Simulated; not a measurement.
# Cu3PdH, PBE0: a self-consistent calculation at fixed positions

Program: an electronic-structure code (development build), plane waves with its own PAW datasets. The cell is a crystal's, with a point defect. It was generated, and needn't be a real material.

## Input

Lengths are in Å, energies in eV and positions fractional. Keys for the starting density, mixing and convergence are left out.

```yaml
crystal:
  lattice:
    - [3.753539, 0.025156, 0.004654]
    - [0.025156, 3.777311, 0.028583]
    - [0.004606, 0.028289, 3.705009]
  atoms:
    - { symbol: Cu, position: [0.001153, 0.469188, 0.487496] }
    - { symbol: Cu, position: [0.499708, 0.00306, 0.489777] }
    - { symbol: Cu, position: [0.483911, 0.495435, 0.02408] }
    - { symbol: Pd, position: [0.994703, 0.974392, 0.002439] }
    - { symbol: H, position: [0.973496, 0.002728, 0.495373] }
kpoints:
  mp_grid: { grid: [3, 3, 3], shift: [0, 0, 0] }
magnetization:
  spin_polarized: false
scf:
  occupations: { method: fermi_dirac }
hamiltonian:
  pseudopotentials: { kind: paw }
  xc: pbe0
basis:
  ecutwfc: 420
```

## Result

The hybrid ran on the mesh above. Its free energy and density were then corrected to a 5×5×5 mesh, by adding the change that a PBE run showed between the two meshes.

- Free energy: -26863.7822 eV per cell, -5372.7564 eV per atom (its zero depends on the PAW datasets)
- Valence electrons: 76
- k-points at the start of the run: 14
- Spin: not polarised

Electrons near each atom are the smooth valence density's integral over a sphere (radii in Å: Cu 1.40, Pd 1.40, H 0.66). The spheres may overlap, only waves up to 11 Å⁻¹ are summed, and the values aren't ionic charges.

| Atom | Electrons |
|---|---|
| Cu 1 | 18.84 |
| Cu 2 | 18.84 |
| Cu 3 | 18.72 |
| Pd 4 | 17.60 |
| H 5 | 0.69 |

Long-wave Fourier components of the smooth valence density, as the integral over the cell of the density times exp(-iG·r), in electrons:

| h k l | d, Å | Re | Im |
|---|---|---|---|
| 0 1 0 | 3.777 | -1.55 | -1.68 |
| 1 0 0 | 3.753 | -1.64 | -1.19 |
| 0 0 1 | 3.705 | -3.15 | -4.90 |
| 1 1 0 | 2.680 | -2.81 | 1.59 |
| 0 1 1 | 2.665 | -4.35 | 6.31 |
| 1 -1 0 | 2.645 | -2.63 | 2.25 |
| 1 0 1 | 2.640 | -3.84 | 0.69 |
| 1 0 -1 | 2.634 | -3.42 | -2.69 |
| 0 1 -1 | 2.625 | -3.86 | 2.11 |
| 1 1 1 | 2.184 | 44.0 | 4.91 |
| 1 -1 -1 | 2.162 | 43.3 | -2.18 |
| 1 1 -1 | 2.159 | 43.3 | 5.34 |
| 1 -1 1 | 2.143 | 43.6 | -2.67 |
| 0 2 0 | 1.888 | 38.7 | 6.45 |

This state isn't known to be the ground state.
